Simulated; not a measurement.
# SmNi5, PBE: a self-consistent calculation at fixed positions

Program: an electronic-structure code (development build), plane waves with its own PAW datasets. The cell is a known structure type with other elements put in, then strained and with its atoms displaced. It was generated, and needn't be a real material.

## Input

Lengths are in Å, energies in eV and positions fractional. Keys for the starting density, mixing and convergence are left out.

```yaml
crystal:
  lattice:
    - [5.097291, -0.094728, 0.001392]
    - [-2.630682, 4.51911, 0.012954]
    - [0.001103, 0.012491, 4.112526]
  atoms:
    - { symbol: Sm, position: [0.986075, 0.977161, 0.01202] }
    - { symbol: Ni, position: [0.333557, 0.667485, 0.001892] }
    - { symbol: Ni, position: [0.665429, 0.329682, 0.025654] }
    - { symbol: Ni, position: [0.482199, 0.990501, 0.470157] }
    - { symbol: Ni, position: [0.498026, 0.500019, 0.525083] }
    - { symbol: Ni, position: [0.987189, 0.504031, 0.49217] }
kpoints:
  mp_grid: { grid: [4, 4, 5], shift: [0.0, 0.5, 0.0] }
magnetization:
  spin_polarized: false
scf:
  occupations: { method: fermi_dirac }
  lower_state_search: "off"
hamiltonian:
  pseudopotentials: { kind: paw }
  xc: pbe
basis:
  ecutwfc: 420
```

## Result

- Free energy: -37439.7149 eV per cell, -6239.9525 eV per atom (its zero depends on the PAW datasets)
- Energy extrapolated to zero smearing: -37439.1841 eV per cell
- Valence electrons: 106
- k-points at the start of the run: 40
- Spin: not polarised

Electrons near each atom are the smooth valence density's integral over a sphere (radii in Å: Sm 1.40, Ni 1.38). The spheres may overlap, only waves up to 11 Å⁻¹ are summed, and the values aren't ionic charges.

| Atom | Electrons |
|---|---|
| Sm 1 | 13.68 |
| Ni 2 | 17.62 |
| Ni 3 | 17.61 |
| Ni 4 | 17.61 |
| Ni 5 | 17.58 |
| Ni 6 | 17.66 |

Long-wave Fourier components of the smooth valence density, as its integral over the cell times exp(-iG·r), in electrons:

| h k l | d, Å | Re | Im |
|---|---|---|---|
| 1 -1 0 | 4.498 | -20.0 | -2.86 |
| 0 1 0 | 4.469 | -19.5 | 2.89 |
| 1 0 0 | 4.358 | -19.9 | 0.28 |
| 0 0 1 | 4.112 | -3.95 | -4.71 |
| 1 -1 -1 | 3.039 | 10.4 | -4.21 |
| 0 1 1 | 3.035 | 7.59 | -3.41 |
| 1 -1 1 | 3.031 | 6.35 | 7.65 |
| 0 1 -1 | 3.017 | 10.6 | 3.67 |
| 1 0 1 | 2.996 | 9.71 | 1.38 |
| 1 0 -1 | 2.986 | 6.49 | 0.86 |
| 1 -2 0 | 2.614 | 19.7 | -0.25 |
| 2 -1 0 | 2.547 | 19.6 | -0.43 |
| 1 1 0 | 2.532 | 19.5 | -0.73 |
| 2 -2 0 | 2.249 | 29.0 | 3.32 |

This state isn't known to be the ground state.
